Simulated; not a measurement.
# Zn2O2CaP2Au2Ag2Te4, r2SCAN: a self-consistent calculation at fixed positions

Program: an electronic-structure code (development build), plane waves with its own PAW datasets. The cell is a stack of two films. It was generated, and needn't be a real material.

## Input

Lengths are in Å, energies in eV and positions fractional. Keys for the starting density, mixing and convergence are left out.

```yaml
crystal:
  lattice:
    - [4.773111, 0.004963, -0.030991]
    - [0.00781, 7.595768, -0.02324]
    - [-0.063169, -0.030099, 9.544805]
  atoms:
    - { symbol: Zn, position: [0.763495, 0.003721, 0.071223] }
    - { symbol: Zn, position: [0.771228, 0.62179, 0.421766] }
    - { symbol: O, position: [0.75399, 0.758171, 0.084854] }
    - { symbol: O, position: [0.791555, 0.871047, 0.40455] }
    - { symbol: Ca, position: [0.279108, 0.308098, 0.245999] }
    - { symbol: P, position: [0.746129, 0.567221, 0.086065] }
    - { symbol: P, position: [0.780354, 0.089268, 0.426332] }
    - { symbol: Au, position: [0.598429, 0.096843, 0.607221] }
    - { symbol: Au, position: [0.529697, 0.586814, 0.612695] }
    - { symbol: Ag, position: [0.044785, 0.079263, 0.858193] }
    - { symbol: Ag, position: [0.028206, 0.571492, 0.86401] }
    - { symbol: Te, position: [0.535184, 0.324432, 0.94007] }
    - { symbol: Te, position: [0.505913, 0.836048, 0.789582] }
    - { symbol: Te, position: [0.017771, 0.357396, 0.669375] }
    - { symbol: Te, position: [0.019483, 0.839873, 0.568357] }
kpoints:
  mp_grid: { grid: [4, 3, 2], shift: [0.0, 0.0, 0.0] }
magnetization:
  spin_polarized: false
scf:
  occupations: { method: gaussian, width: 0.0112 }
  lower_state_search: "off"
hamiltonian:
  pseudopotentials: { kind: paw }
  xc: r2scan
basis:
  ecutwfc: 500
```

## Result

- Free energy: -80633.0939 eV per cell, -5375.5396 eV per atom (its zero depends on the PAW datasets)
- Energy extrapolated to zero smearing: -80633.0936 eV per cell
- Valence electrons: 196
- k-points at the start of the run: 14
- Spin: not polarised

Electrons near each atom are the smooth valence density's integral over a sphere (radii in Å: Zn 1.40, O 0.95, Ca 1.40, P 1.39, Au 1.40, Ag 1.40, Te 1.40). The spheres may overlap, only waves up to 11 Å⁻¹ are summed, and the values aren't ionic charges.

| Atom | Electrons |
|---|---|
| Zn 1 | 11.32 |
| Zn 2 | 11.83 |
| O 3 | 6.00 |
| O 4 | 5.96 |
| Ca 5 | 8.25 |
| P 6 | 6.18 |
| P 7 | 6.23 |
| Au 8 | 18.36 |
| Au 9 | 18.08 |
| Ag 10 | 18.07 |
| Ag 11 | 18.18 |
| Te 12 | 14.12 |
| Te 13 | 14.25 |
| Te 14 | 14.22 |
| Te 15 | 14.44 |

Long-wave Fourier components of the smooth valence density, as its integral over the cell times exp(-iG·r), in electrons:

| h k l | d, Å | Re | Im |
|---|---|---|---|
| 0 0 1 | 9.544 | -7.23 | 60.1 |
| 0 1 0 | 7.596 | 2.52 | 7.33 |
| 0 1 -1 | 5.961 | 1.12 | -14.9 |
| 0 1 1 | 5.925 | 0.24 | -16.1 |
| 1 0 0 | 4.773 | 6.24 | 34.8 |
| 0 0 2 | 4.772 | 12.8 | -4.46 |
| 1 0 -1 | 4.291 | -1.44 | -13.0 |
| 1 0 1 | 4.247 | 16.3 | -3.66 |
| 0 1 -2 | 4.052 | 5.71 | 12.9 |
| 1 1 0 | 4.045 | -14.5 | 13.2 |
| 1 -1 0 | 4.038 | 17.9 | 8.39 |
| 0 1 2 | 4.029 | 3.94 | 3.02 |
| 0 2 0 | 3.798 | 11.6 | -13.4 |
| 1 1 -1 | 3.744 | -15.6 | -3.03 |

This state isn't known to be the ground state.
